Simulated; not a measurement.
# Cl6IrMg, PBE with spin-orbit coupling: a self-consistent calculation at fixed positions

Program: an electronic-structure code (development build), plane waves with its own PAW datasets. The cell is a crystal's, with a point defect. It was generated, and needn't be a real material.

## Input

Lengths are in Å, energies in eV and positions fractional. Keys for the starting density, mixing and convergence are left out.

```yaml
crystal:
  lattice:
    - [6.247564, -0.11719, 0.023812]
    - [3.225905, -5.352748, -0.104791]
    - [1.993073, -0.165462, -5.730522]
  atoms:
    - { symbol: Cl, position: [0.42378, 0.664795, 0.225698] }
    - { symbol: Cl, position: [0.924661, 0.653569, 0.776099] }
    - { symbol: Cl, position: [0.581341, 0.344457, 0.778628] }
    - { symbol: Cl, position: [0.078789, 0.345453, 0.223358] }
    - { symbol: Ir, position: [0.164238, 0.66844, 0.999523], spin: 1, spin_axis: [0.32838, -0.02726, -0.94415] }
    - { symbol: Mg, position: [0.83165, 0.335266, 0.003916] }
    - { symbol: Cl, position: [0.229545, 0.008586, 0.772667] }
    - { symbol: Cl, position: [0.758703, 0.999836, 0.228708] }
kpoints:
  mp_grid: { grid: [4, 4, 3], shift: [0.5, 0.0, 0.5] }
magnetization:
  noncollinear: true
  spin_orbit: true
scf:
  occupations: { method: fermi_dirac }
hamiltonian:
  pseudopotentials: { kind: paw_fr }
  xc: pbe
basis:
  ecutwfc: 420
```

## Result

- Free energy: -20375.4871 eV per cell, -2546.9359 eV per atom (its zero depends on the PAW datasets)
- Energy extrapolated to zero smearing: -20375.4099 eV per cell
- Valence electrons: 69
- k-points at the start of the run: 48
- Spin: spinor wavefunctions, with every site's spin moment under 0.01 μB

Electrons near each atom are the smooth valence density's integral over a sphere (radii in Å: Cl 1.28, Ir 1.40, Mg 1.40). The spheres may overlap, only waves up to 11 Å⁻¹ are summed, and the values aren't ionic charges.

| Atom | Electrons |
|---|---|
| Cl 1 | 6.21 |
| Cl 2 | 6.24 |
| Cl 3 | 6.21 |
| Cl 4 | 6.23 |
| Ir 5 | 15.73 |
| Mg 6 | 9.35 |
| Cl 7 | 6.21 |
| Cl 8 | 6.20 |

Long-wave Fourier components of the smooth valence density, as its integral over the cell times exp(-iG·r), in electrons:

| h k l | d, Å | Re | Im |
|---|---|---|---|
| 0 0 1 | 5.734 | 28.4 | -0.20 |
| 0 1 0 | 5.287 | -12.3 | 4.63 |
| 1 1 0 | 5.205 | 11.6 | 4.24 |
| 1 0 0 | 5.111 | 12.2 | -4.31 |
| 1 1 1 | 4.626 | 10.9 | 4.46 |
| 1 0 1 | 4.426 | 11.5 | -3.44 |
| 0 1 1 | 3.976 | -10.1 | 3.45 |
| 0 1 -1 | 3.804 | -10.3 | 3.56 |
| 1 0 -1 | 3.403 | 8.63 | -3.13 |
| 1 1 -1 | 3.373 | 8.86 | 2.67 |
| 2 1 1 | 3.060 | 15.0 | 0.23 |
| 1 2 0 | 3.056 | -16.4 | 0.20 |
| 1 -1 0 | 2.999 | -16.4 | -0.35 |
| 1 2 1 | 2.962 | 3.57 | -0.44 |

This state isn't known to be the ground state.
